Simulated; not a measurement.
# Sr2MgO2Cl2, r2SCAN0: a self-consistent calculation at fixed positions

Program: an electronic-structure code (development build), plane waves with its own PAW datasets. The cell is a known structure type with other elements put in, then strained and with its atoms displaced. It was generated, and needn't be a real material.

## Input

Lengths are in Å, energies in eV and positions fractional. Keys for the starting density, mixing and convergence are left out.

```yaml
crystal:
  lattice:
    - [0.032714, 3.993379, -0.032849]
    - [3.942458, 0.032714, -0.091215]
    - [2.166781, 2.077579, -7.846435]
  atoms:
    - { symbol: Sr, position: [0.382143, 0.391286, 0.212717] }
    - { symbol: Sr, position: [0.610494, 0.617371, 0.783923] }
    - { symbol: Mg, position: [0.000404, 0.001348, 0.997472] }
    - { symbol: O, position: [0.502856, 0.997582, 0.996269] }
    - { symbol: O, position: [0.000372, 0.49845, 0.998114] }
    - { symbol: Cl, position: [0.18131, 0.182153, 0.626898] }
    - { symbol: Cl, position: [0.817143, 0.820095, 0.364464] }
kpoints:
  mp_grid: { grid: [3, 3, 1], shift: [0, 0, 0] }
magnetization:
  spin_polarized: false
scf:
  occupations: { method: gaussian, width: 0.0261 }
hamiltonian:
  pseudopotentials: { kind: paw }
  xc: r2scan0
basis:
  ecutwfc: 500
```

## Result

The hybrid ran on the mesh above. Its free energy and density were then corrected to a 5×5×3 mesh, by adding the change that an r2SCAN run showed between the two meshes.

- Free energy: -12354.1103 eV per cell, -1764.8729 eV per atom (its zero depends on the PAW datasets)
- Valence electrons: 56
- k-points at the start of the run: 5
- Spin: not polarised

Electrons near each atom are the smooth valence density's integral over a sphere (radii in Å: Sr 1.40, Mg 1.40, O 0.95, Cl 1.28). The spheres may overlap, only waves up to 11 Å⁻¹ are summed, and the values aren't ionic charges.

| Atom | Electrons |
|---|---|
| Sr 1 | 8.06 |
| Sr 2 | 8.06 |
| Mg 3 | 9.88 |
| O 4 | 5.79 |
| O 5 | 5.79 |
| Cl 6 | 6.29 |
| Cl 7 | 6.29 |

Long-wave Fourier components of the smooth valence density, as its integral over the cell times exp(-iG·r), in electrons:

| h k l | d, Å | Re | Im |
|---|---|---|---|
| 0 0 1 | 7.777 | 16.3 | 0.16 |
| 0 0 2 | 3.889 | 6.99 | 0.36 |
| 1 0 1 | 3.882 | 1.78 | -0.08 |
| 0 1 1 | 3.861 | 1.76 | 0.38 |
| 1 0 0 | 3.853 | 2.71 | -0.12 |
| 0 1 0 | 3.777 | 2.74 | 0.18 |
| 0 1 2 | 3.208 | 3.99 | -0.07 |
| 1 0 2 | 3.188 | 3.94 | -0.08 |
| 1 0 -1 | 3.139 | 4.69 | 0.22 |
| 0 1 -1 | 3.069 | 4.65 | -0.13 |
| 1 1 1 | 2.827 | 13.0 | 0.07 |
| 1 -1 0 | 2.782 | 12.8 | 0.74 |
| 1 1 2 | 2.695 | -3.64 | -0.36 |
| 1 -1 -1 | 2.637 | -3.98 | 0.41 |

This state isn't known to be the ground state.
